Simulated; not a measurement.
# Cd2Se2, BLYP with spin-orbit coupling: a self-consistent calculation at fixed positions

Program: an electronic-structure code (development build), plane waves with its own PAW datasets. The cell is strained, with displaced atoms. It was generated, and needn't be a real material.

## Input

Lengths are in Å, energies in eV and positions fractional. Keys for the starting density, mixing and convergence are left out.

```yaml
crystal:
  lattice:
    - [2.128709, 3.568436, -0.18365]
    - [-2.064504, 3.531367, -0.023908]
    - [-0.260478, -0.195403, 6.774934]
  atoms:
    - { symbol: Cd, position: [0.329262, 0.336061, 0.002655] }
    - { symbol: Cd, position: [0.667718, 0.675957, 0.496624] }
    - { symbol: Se, position: [0.32602, 0.346989, 0.37221] }
    - { symbol: Se, position: [0.660857, 0.664213, 0.87232] }
kpoints:
  mp_grid: { grid: [5, 5, 3], shift: [0.5, 0.5, 0.5] }
magnetization:
  noncollinear: true
  spin_orbit: true
scf:
  occupations: { method: fermi_dirac }
hamiltonian:
  pseudopotentials: { kind: paw_fr }
  xc: blyp
basis:
  ecutwfc: 420
```

## Result

- Free energy: -27508.0703 eV per cell, -6877.0176 eV per atom (its zero depends on the PAW datasets)
- Energy extrapolated to zero smearing: -27508.0703 eV per cell
- Valence electrons: 72
- k-points at the start of the run: 38
- Spin: spinor wavefunctions, with every site's spin moment under 0.01 μB

Electrons near each atom are the smooth valence density's integral over a sphere (radii in Å: Cd 1.40, Se 1.40). The spheres may overlap, only waves up to 11 Å⁻¹ are summed, and the values aren't ionic charges.

| Atom | Electrons |
|---|---|
| Cd 1 | 18.93 |
| Cd 2 | 18.93 |
| Se 3 | 15.27 |
| Se 4 | 15.23 |

Long-wave Fourier components of the smooth valence density, as its integral over the cell times exp(-iG·r), in electrons:

| h k l | d, Å | Re | Im |
|---|---|---|---|
| 0 0 1 | 6.752 | 0.02 | -0.69 |
| 1 0 0 | 3.626 | -26.7 | -0.63 |
| 0 1 0 | 3.580 | -27.5 | 1.00 |
| 1 1 0 | 3.545 | -26.9 | 0.39 |
| 0 0 2 | 3.376 | 28.1 | 23.6 |
| 1 0 -1 | 3.329 | 14.2 | -10.7 |
| 1 1 -1 | 3.215 | -13.8 | 9.32 |
| 0 1 1 | 3.211 | -14.2 | -10.5 |
| 0 1 -1 | 3.117 | 13.0 | -11.8 |
| 1 0 1 | 3.075 | -14.1 | -10.8 |
| 1 1 1 | 3.068 | 14.9 | 9.81 |
| 1 0 -2 | 2.597 | -11.0 | 9.74 |
| 1 1 -2 | 2.518 | -13.0 | 9.25 |
| 0 1 2 | 2.502 | -12.1 | -9.97 |

This state isn't known to be the ground state.
